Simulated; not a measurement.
# GeS4SrLi2, PBE: a self-consistent calculation at fixed positions

Program: an electronic-structure code (development build), plane waves with its own PAW datasets. The cell matches entry 1550651 of the Crystallography Open Database, at 0.985 times its volume per atom.

## Input

Lengths are in Å, energies in eV and positions fractional. Keys for the starting density, mixing and convergence are left out.

```yaml
crystal:
  lattice:
    - [-3.254932, 3.254932, 3.856463]
    - [3.254932, -3.254932, 3.856463]
    - [3.254932, 3.254932, -3.856463]
  atoms:
    - { symbol: Ge, position: [0.5, 0.5, 0.0] }
    - { symbol: S, position: [0.14205, 0.53335, 0.0] }
    - { symbol: S, position: [0.46665, 0.46665, 0.6087] }
    - { symbol: S, position: [0.53335, 0.14205, 0.0] }
    - { symbol: S, position: [0.85795, 0.85795, 0.3913] }
    - { symbol: Sr, position: [0.0, 0.0, 0.0] }
    - { symbol: Li, position: [0.75, 0.25, 0.5] }
    - { symbol: Li, position: [0.25, 0.75, 0.5] }
kpoints:
  mp_grid: { grid: [4, 4, 4], shift: [0.5, 0.5, 0.5] }
magnetization:
  spin_polarized: false
scf:
  occupations: { method: cold, width: 0.2078 }
  lower_state_search: "off"
hamiltonian:
  pseudopotentials: { kind: paw }
  xc: pbe
basis:
  ecutwfc: 420
```

## Result

- Free energy: -11866.8196 eV per cell, -1483.3525 eV per atom (its zero depends on the PAW datasets)
- Energy extrapolated to zero smearing: -11866.8196 eV per cell
- Valence electrons: 54
- k-points at the start of the run: 11
- Spin: not polarised

Electrons near each atom are the smooth valence density's integral over a sphere (radii in Å: Ge 1.40, S 1.32, Sr 1.40, Li 1.40). The spheres may overlap, only waves up to 11 Å⁻¹ are summed, and the values aren't ionic charges.

| Atom | Electrons |
|---|---|
| Ge 1 | 13.51 |
| S 2 | 5.43 |
| S 3 | 5.43 |
| S 4 | 5.43 |
| S 5 | 5.43 |
| Sr 6 | 8.01 |
| Li 7 | 2.86 |
| Li 8 | 2.86 |

Long-wave Fourier components of the smooth valence density, as its integral over the cell times exp(-iG·r), in electrons:

| h k l | d, Å | Re | Im |
|---|---|---|---|
| 0 1 -1 | 4.975 | -7.90 | 0.00 |
| 1 0 0 | 4.975 | -7.90 | 0.00 |
| 0 1 0 | 4.975 | -7.90 | 0.00 |
| 1 0 -1 | 4.975 | -7.90 | 0.00 |
| 0 0 1 | 4.603 | 15.7 | 0.00 |
| 1 -1 0 | 4.603 | 15.7 | 0.00 |
| 1 1 -1 | 3.857 | 5.70 | 0.00 |
| 1 -1 1 | 3.255 | 9.43 | 0.00 |
| 1 -1 -1 | 3.255 | 9.43 | 0.00 |
| 1 1 0 | 2.956 | 17.2 | 8.32 |
| 0 2 -1 | 2.956 | 17.2 | -8.32 |
| 1 1 -2 | 2.956 | 17.2 | 8.32 |
| 2 0 -1 | 2.956 | 17.2 | -8.32 |
| 1 0 1 | 2.724 | -3.73 | -4.61 |

This state isn't known to be the ground state.
